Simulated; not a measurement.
# O6F2Rb6B2, r2SCAN: a self-consistent calculation at fixed positions

Program: an electronic-structure code (development build), plane waves with its own PAW datasets. The cell is a known structure type with other elements put in, then strained and with its atoms displaced. It was generated, and needn't be a real material.

## Input

Lengths are in Å, energies in eV and positions fractional. Keys for the starting density, mixing and convergence are left out.

```yaml
crystal:
  lattice:
    - [3.88183, 2.242703, 5.782091]
    - [-3.855475, 2.228329, 5.77002]
    - [0.000729, -4.430561, 5.760433]
  atoms:
    - { symbol: O, position: [0.922086, 0.745401, 0.601209] }
    - { symbol: O, position: [0.588719, 0.920224, 0.740336] }
    - { symbol: O, position: [0.751114, 0.584282, 0.898896] }
    - { symbol: O, position: [0.079661, 0.22579, 0.420171] }
    - { symbol: O, position: [0.394861, 0.055942, 0.266977] }
    - { symbol: O, position: [0.26687, 0.422611, 0.064639] }
    - { symbol: F, position: [0.986587, 0.014116, 0.019223] }
    - { symbol: F, position: [0.495463, 0.516261, 0.499252] }
    - { symbol: Rb, position: [0.339205, 0.735273, 0.169809] }
    - { symbol: Rb, position: [0.16891, 0.335492, 0.752884] }
    - { symbol: Rb, position: [0.761315, 0.169439, 0.331756] }
    - { symbol: Rb, position: [0.679882, 0.246184, 0.810163] }
    - { symbol: Rb, position: [0.816334, 0.68835, 0.25128] }
    - { symbol: Rb, position: [0.252722, 0.819884, 0.664339] }
    - { symbol: B, position: [0.73074, 0.757878, 0.737286] }
    - { symbol: B, position: [0.251343, 0.249983, 0.253062] }
kpoints:
  mp_grid: { grid: [3, 3, 3], shift: [0.5, 0.5, 0.0] }
magnetization:
  spin_polarized: false
scf:
  occupations: { method: fermi_dirac }
  lower_state_search: "off"
hamiltonian:
  pseudopotentials: { kind: paw }
  xc: r2scan
basis:
  ecutwfc: 500
```

## Result

- Free energy: -25023.3954 eV per cell, -1563.9622 eV per atom (its zero depends on the PAW datasets)
- Energy extrapolated to zero smearing: -25023.2593 eV per cell
- Valence electrons: 110
- k-points at the start of the run: 14
- Spin: not polarised

Electrons near each atom are the smooth valence density's integral over a sphere (radii in Å: O 0.95, F 0.96, Rb 1.40, B 1.15). The spheres may overlap, only waves up to 11 Å⁻¹ are summed, and the values aren't ionic charges.

| Atom | Electrons |
|---|---|
| O 1 | 5.83 |
| O 2 | 6.02 |
| O 3 | 5.84 |
| O 4 | 5.83 |
| O 5 | 5.81 |
| O 6 | 5.77 |
| F 7 | 6.73 |
| F 8 | 6.74 |
| Rb 9 | 7.50 |
| Rb 10 | 7.49 |
| Rb 11 | 7.51 |
| Rb 12 | 7.49 |
| Rb 13 | 7.48 |
| Rb 14 | 7.52 |
| B 15 | 7.13 |
| B 16 | 5.75 |

Long-wave Fourier components of the smooth valence density, as its integral over the cell times exp(-iG·r), in electrons:

| h k l | d, Å | Re | Im |
|---|---|---|---|
| 1 0 0 | 6.261 | -0.30 | 0.46 |
| 0 1 0 | 6.232 | 0.91 | 1.81 |
| 0 0 1 | 6.211 | -1.96 | 1.31 |
| 1 1 1 | 5.771 | -3.14 | -0.47 |
| 1 1 0 | 5.293 | -0.80 | -1.81 |
| 1 0 1 | 5.290 | -3.69 | -0.17 |
| 0 1 1 | 5.287 | -4.03 | -3.74 |
| 1 -1 0 | 3.869 | 8.61 | 4.31 |
| 1 0 -1 | 3.860 | 8.77 | 0.06 |
| 0 1 -1 | 3.847 | 4.75 | 1.89 |
| 2 1 1 | 3.644 | 27.5 | 0.29 |
| 1 2 1 | 3.632 | 24.1 | 1.36 |
| 1 1 2 | 3.622 | 29.7 | -2.08 |
| 1 -1 -1 | 3.287 | 0.38 | 3.52 |

This state isn't known to be the ground state.
